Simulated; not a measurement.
# SnTl2Cl6, PBE: a self-consistent calculation at fixed positions

Program: an electronic-structure code (development build), plane waves with its own PAW datasets. The cell is disordered. It was generated, and needn't be a real material.

## Input

Lengths are in Å, energies in eV and positions fractional. Keys for the starting density, mixing and convergence are left out.

```yaml
crystal:
  lattice:
    - [6.608755, 1.037348, 1.087834]
    - [1.743803, 5.716154, -0.241403]
    - [1.27728, -0.011727, 7.638585]
  atoms:
    - { symbol: Sn, position: [0.765982, 0.930999, 0.616878] }
    - { symbol: Tl, position: [0.314024, 0.473735, 0.584621] }
    - { symbol: Tl, position: [0.864048, 0.399277, 0.266747] }
    - { symbol: Cl, position: [0.63398, 0.519357, 0.823128] }
    - { symbol: Cl, position: [0.145373, 0.821015, 0.09036] }
    - { symbol: Cl, position: [0.74926, 0.828821, 0.019871] }
    - { symbol: Cl, position: [0.422428, 0.337369, 0.152618] }
    - { symbol: Cl, position: [0.067877, 0.094794, 0.793109] }
    - { symbol: Cl, position: [0.243141, 0.969812, 0.396965] }
kpoints:
  mp_grid: { grid: [3, 4, 3], shift: [0.0, 0.5, 0.5] }
magnetization:
  spin_polarized: false
scf:
  occupations: { method: fermi_dirac, width: 0.13 }
  lower_state_search: "off"
hamiltonian:
  pseudopotentials: { kind: paw }
  xc: pbe
basis:
  ecutwfc: 420
```

## Result

- Free energy: -35391.0190 eV per cell, -3932.3354 eV per atom (its zero depends on the PAW datasets)
- Energy extrapolated to zero smearing: -35390.8390 eV per cell
- Valence electrons: 82
- k-points at the start of the run: 18
- Spin: not polarised

Electrons near each atom are the smooth valence density's integral over a sphere (radii in Å: Sn 1.40, Tl 1.40, Cl 1.28). The spheres may overlap, only waves up to 11 Å⁻¹ are summed, and the values aren't ionic charges.

| Atom | Electrons |
|---|---|
| Sn 1 | 11.78 |
| Tl 2 | 11.10 |
| Tl 3 | 11.08 |
| Cl 4 | 6.05 |
| Cl 5 | 5.98 |
| Cl 6 | 6.04 |
| Cl 7 | 6.04 |
| Cl 8 | 6.05 |
| Cl 9 | 6.07 |

Long-wave Fourier components of the smooth valence density, as its integral over the cell times exp(-iG·r), in electrons:

| h k l | d, Å | Re | Im |
|---|---|---|---|
| 0 0 1 | 7.258 | -5.44 | 1.30 |
| 1 0 0 | 5.752 | 3.97 | 4.16 |
| 1 0 1 | 5.548 | -2.48 | 1.00 |
| 0 1 0 | 5.356 | -1.43 | 0.77 |
| 1 1 0 | 5.257 | 6.29 | 4.68 |
| 0 1 -1 | 4.655 | 4.91 | -2.93 |
| 1 1 1 | 4.655 | -8.82 | -5.15 |
| 0 1 1 | 4.031 | -5.71 | 9.02 |
| 1 1 -1 | 3.947 | 11.2 | -8.13 |
| 1 0 -1 | 3.895 | 4.40 | 7.73 |
| 1 0 2 | 3.708 | -6.10 | -2.73 |
| 0 0 2 | 3.629 | -3.82 | -13.8 |
| 1 -1 1 | 3.360 | -13.3 | 6.00 |
| 2 1 1 | 3.311 | -1.18 | -7.13 |

This state isn't known to be the ground state.
